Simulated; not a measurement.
# Si2O4, PBEsol with spin-orbit coupling: a self-consistent calculation at fixed positions

Program: an electronic-structure code (development build), plane waves with its own PAW datasets. The cell matches entry 9007150 of the Crystallography Open Database, at 0.977 times its volume per atom.

## Input

Lengths are in Å, energies in eV and positions fractional. Keys for the starting density, mixing and convergence are left out.

```yaml
crystal:
  lattice:
    - [4.1488227, 0.0, 0.0]
    - [0.0, 4.1488227, 0.0]
    - [0.0, 0.0, 2.64555417]
  atoms:
    - { symbol: Si, position: [0.0, 0.0, 0.0] }
    - { symbol: Si, position: [0.5, 0.5, 0.5] }
    - { symbol: O, position: [0.3063, 0.3063, 0.0] }
    - { symbol: O, position: [0.1937, 0.8063, 0.5] }
    - { symbol: O, position: [0.6937, 0.6937, 0.0] }
    - { symbol: O, position: [0.8063, 0.1937, 0.5] }
kpoints:
  mp_grid: { grid: [4, 4, 7], shift: [0.5, 0.5, 0.0] }
magnetization:
  noncollinear: true
  spin_orbit: true
scf:
  occupations: { method: fermi_dirac }
hamiltonian:
  pseudopotentials: { kind: paw_fr }
  xc: pbesol
basis:
  ecutwfc: 420
```

## Result

- Free energy: -3492.7684 eV per cell, -582.1281 eV per atom (its zero depends on the PAW datasets)
- Energy extrapolated to zero smearing: -3492.7684 eV per cell
- Valence electrons: 32
- k-points at the start of the run: 12
- Spin: spinor wavefunctions, with every site's spin moment under 0.01 μB

Electrons near each atom are the smooth valence density's integral over a sphere (radii in Å: Si 1.40, O 0.95). The spheres may overlap, only waves up to 11 Å⁻¹ are summed, and the values aren't ionic charges.

| Atom | Electrons |
|---|---|
| Si 1 | 6.80 |
| Si 2 | 6.80 |
| O 3 | 6.01 |
| O 4 | 6.01 |
| O 5 | 6.01 |
| O 6 | 6.01 |

Long-wave Fourier components of the smooth valence density, as its integral over the cell times exp(-iG·r), in electrons:

| h k l | d, Å | Re | Im |
|---|---|---|---|
| 1 1 0 | 2.934 | 3.79 | 0.00 |
| 1 -1 0 | 2.934 | 3.79 | 0.00 |
| 0 1 1 | 2.231 | -4.42 | 0.00 |
| 0 1 -1 | 2.231 | -4.42 | 0.00 |
| 1 0 1 | 2.231 | -4.42 | 0.00 |
| 1 0 -1 | 2.231 | -4.42 | 0.00 |
| 0 2 0 | 2.074 | -9.43 | 0.00 |
| 2 0 0 | 2.074 | -9.43 | 0.00 |
| 1 1 1 | 1.965 | -10.6 | 0.00 |
| 1 1 -1 | 1.965 | -10.6 | 0.00 |
| 1 -1 1 | 1.965 | 10.6 | 0.00 |
| 1 -1 -1 | 1.965 | 10.6 | 0.00 |
| 1 2 0 | 1.855 | 6.80 | 0.00 |
| 1 -2 0 | 1.855 | -6.80 | 0.00 |

This state isn't known to be the ground state.
